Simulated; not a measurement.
# Na, a composed functional: a self-consistent calculation at fixed positions

Program: an electronic-structure code (development build), plane waves with its own PAW datasets. The cell is a known structure type with other elements put in, at an estimated volume. It was generated, and needn't be a real material.

## Input

Lengths are in Å, energies in eV and positions fractional. Keys for the starting density, mixing and convergence are left out.

```yaml
crystal:
  lattice:
    - [0.0, 2.223976, 2.223976]
    - [2.223976, 0.0, 2.223976]
    - [2.223976, 2.223976, 0.0]
  atoms:
    - { symbol: Na, position: [0.0, 0.0, 0.0] }
kpoints:
  mp_grid: { grid: [4, 4, 4], shift: [0, 0, 0] }
magnetization:
  spin_polarized: false
scf:
  occupations: { method: fermi_dirac, width: 0.0382 }
hamiltonian:
  pseudopotentials: { kind: paw }
  xc: { preset: r2scan0, exx: 0.338 }
basis:
  ecutwfc: 500
```

## Result

The hybrid ran on the mesh above. Its free energy and density were then corrected to a 7×7×7 mesh, by adding the change that an r2SCAN run showed between the two meshes.

- Free energy: -1487.8451 eV per cell, -1487.8451 eV per atom (its zero depends on the PAW datasets)
- Valence electrons: 9
- k-points at the start of the run: 8
- Spin: not polarised

Electrons near each atom are the smooth valence density's integral over a sphere (radii in Å: Na 1.40). The spheres may overlap, only waves up to 11 Å⁻¹ are summed, and the values aren't ionic charges.

| Atom | Electrons |
|---|---|
| Na 1 | 8.39 |

Long-wave Fourier components of the smooth valence density, as its integral over the cell times exp(-iG·r), in electrons:

| h k l | d, Å | Re | Im |
|---|---|---|---|
| 0 0 1 | 2.568 | 6.19 | 0.00 |
| 0 1 0 | 2.568 | 6.19 | 0.00 |
| 1 0 0 | 2.568 | 6.19 | 0.00 |
| 1 1 1 | 2.568 | 6.19 | 0.00 |
| 0 1 1 | 2.224 | 5.74 | 0.00 |
| 1 0 1 | 2.224 | 5.74 | 0.00 |
| 1 1 0 | 2.224 | 5.74 | 0.00 |
| 0 1 -1 | 1.573 | 4.26 | 0.00 |
| 1 0 -1 | 1.573 | 4.26 | 0.00 |
| 1 1 2 | 1.573 | 4.26 | 0.00 |
| 1 -1 0 | 1.573 | 4.26 | 0.00 |
| 1 2 1 | 1.573 | 4.26 | 0.00 |
| 2 1 1 | 1.573 | 4.26 | 0.00 |
| 0 1 2 | 1.341 | 3.40 | 0.00 |

A later search on this cell and these settings reached a state 58 meV per atom lower, so the state above isn't the ground state.
